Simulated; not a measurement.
# Pd3Y, PBE: a self-consistent calculation at fixed positions

Program: an electronic-structure code (development build), plane waves with its own PAW datasets. The cell matches entry 1522384 of the Crystallography Open Database, at 1.002 times its volume per atom.

## Input

Lengths are in Å, energies in eV and positions fractional. Keys for the starting density, mixing and convergence are left out.

```yaml
crystal:
  lattice:
    - [4.07051637, 0.0, 0.0]
    - [0.0, 4.07051637, 0.0]
    - [0.0, 0.0, 4.07051637]
  atoms:
    - { symbol: Pd, position: [0.0, 0.5, 0.5], spin: 1, spin_axis: [0.11243, -0.92837, -0.35425] }
    - { symbol: Pd, position: [0.5, 0.0, 0.5], spin: 1, spin_axis: [-0.11241, 0.23706, 0.96497] }
    - { symbol: Pd, position: [0.5, 0.5, 0.0], spin: 1, spin_axis: [-0.34936, 0.62934, -0.69417] }
    - { symbol: "Y", position: [0.0, 0.0, 0.0] }
kpoints:
  mp_grid: { grid: [5, 5, 5], shift: [0.0, 0.0, 0.0] }
magnetization:
  noncollinear: true
  spin_orbit: false
scf:
  occupations: { method: fermi_dirac }
hamiltonian:
  pseudopotentials: { kind: paw }
  xc: pbe
basis:
  ecutwfc: 420
```

## Result

- Free energy: -24770.6606 eV per cell, -6192.6651 eV per atom (its zero depends on the PAW datasets)
- Energy extrapolated to zero smearing: -24770.6204 eV per cell
- Valence electrons: 65
- k-points at the start of the run: 27
- Spin: spinor wavefunctions, with every site's spin moment under 0.01 μB

Electrons near each atom are the smooth valence density's integral over a sphere (radii in Å: Pd 1.40, Y 1.40). The spheres may overlap, only waves up to 11 Å⁻¹ are summed, and the values aren't ionic charges.

| Atom | Electrons |
|---|---|
| Pd 1 | 17.39 |
| Pd 2 | 17.39 |
| Pd 3 | 17.39 |
| Y 4 | 9.12 |

Long-wave Fourier components of the smooth valence density, as its integral over the cell times exp(-iG·r), in electrons:

| h k l | d, Å | Re | Im |
|---|---|---|---|
| 0 0 1 | 4.071 | -7.07 | 0.00 |
| 0 1 0 | 4.071 | -7.07 | 0.00 |
| 1 0 0 | 4.071 | -7.07 | 0.00 |
| 0 1 1 | 2.878 | -6.25 | 0.00 |
| 0 1 -1 | 2.878 | -6.25 | 0.00 |
| 1 0 1 | 2.878 | -6.25 | 0.00 |
| 1 0 -1 | 2.878 | -6.25 | 0.00 |
| 1 1 0 | 2.878 | -6.25 | 0.00 |
| 1 -1 0 | 2.878 | -6.25 | 0.00 |
| 1 1 1 | 2.350 | 31.3 | 0.00 |
| 1 1 -1 | 2.350 | 31.3 | 0.00 |
| 1 -1 1 | 2.350 | 31.3 | 0.00 |
| 1 -1 -1 | 2.350 | 31.3 | 0.00 |
| 0 0 2 | 2.035 | 25.7 | 0.00 |

This state isn't known to be the ground state.
